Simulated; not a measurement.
# Li2Pt2Ga4, PBE: a self-consistent calculation at fixed positions

Program: an electronic-structure code (development build), plane waves with its own PAW datasets. The cell is strained, with displaced atoms. It was generated, and needn't be a real material.

## Input

Lengths are in Å, energies in eV and positions fractional. Keys for the starting density, mixing and convergence are left out.

```yaml
crystal:
  lattice:
    - [-3.073327, 0.037745, 2.995765]
    - [3.06699, 0.00866, 2.989428]
    - [-0.029084, 6.034925, 0.046405]
  atoms:
    - { symbol: Li, position: [0.992677, 0.991228, 0.001767] }
    - { symbol: Li, position: [0.497733, 0.501989, 0.498139] }
    - { symbol: Pt, position: [0.991134, 0.98917, 0.50229] }
    - { symbol: Pt, position: [0.494624, 0.490634, 0.001964] }
    - { symbol: Ga, position: [0.006414, 0.509273, 0.245811] }
    - { symbol: Ga, position: [0.494677, 0.003824, 0.741516] }
    - { symbol: Ga, position: [0.999043, 0.500422, 0.747507] }
    - { symbol: Ga, position: [0.501302, 0.005648, 0.250619] }
kpoints:
  mp_grid: { grid: [4, 4, 3], shift: [0.5, 0.5, 0.0] }
magnetization:
  spin_polarized: false
scf:
  occupations: { method: fermi_dirac }
  lower_state_search: "off"
hamiltonian:
  pseudopotentials: { kind: paw }
  xc: pbe
basis:
  ecutwfc: 420
```

## Result

- Free energy: -40592.1779 eV per cell, -5074.0222 eV per atom (its zero depends on the PAW datasets)
- Energy extrapolated to zero smearing: -40592.1380 eV per cell
- Valence electrons: 94
- k-points at the start of the run: 24
- Spin: not polarised

Electrons near each atom are the smooth valence density's integral over a sphere (radii in Å: Li 1.40, Pt 1.40, Ga 1.40). The spheres may overlap, only waves up to 11 Å⁻¹ are summed, and the values aren't ionic charges.

| Atom | Electrons |
|---|---|
| Li 1 | 3.14 |
| Li 2 | 3.18 |
| Pt 3 | 17.29 |
| Pt 4 | 17.26 |
| Ga 5 | 12.23 |
| Ga 6 | 12.23 |
| Ga 7 | 12.22 |
| Ga 8 | 12.23 |

Long-wave Fourier components of the smooth valence density, as its integral over the cell times exp(-iG·r), in electrons:

| h k l | d, Å | Re | Im |
|---|---|---|---|
| 0 0 1 | 6.034 | -0.54 | -0.04 |
| 1 0 0 | 4.290 | -0.02 | -0.25 |
| 0 1 0 | 4.282 | 0.00 | 0.30 |
| 1 0 1 | 3.526 | -20.1 | -0.62 |
| 0 1 1 | 3.499 | -20.8 | -1.16 |
| 0 1 -1 | 3.485 | -21.6 | -1.77 |
| 1 0 -1 | 3.467 | -19.7 | -1.34 |
| 1 -1 0 | 3.070 | -10.7 | -1.41 |
| 0 0 2 | 3.017 | -10.8 | -2.25 |
| 1 1 0 | 2.992 | -10.9 | 3.73 |
| 1 -1 1 | 2.747 | 0.58 | -0.17 |
| 1 -1 -1 | 2.726 | 0.22 | -0.16 |
| 1 1 1 | 2.697 | 1.74 | -0.16 |
| 1 1 -1 | 2.664 | -0.89 | -0.03 |

This state isn't known to be the ground state.
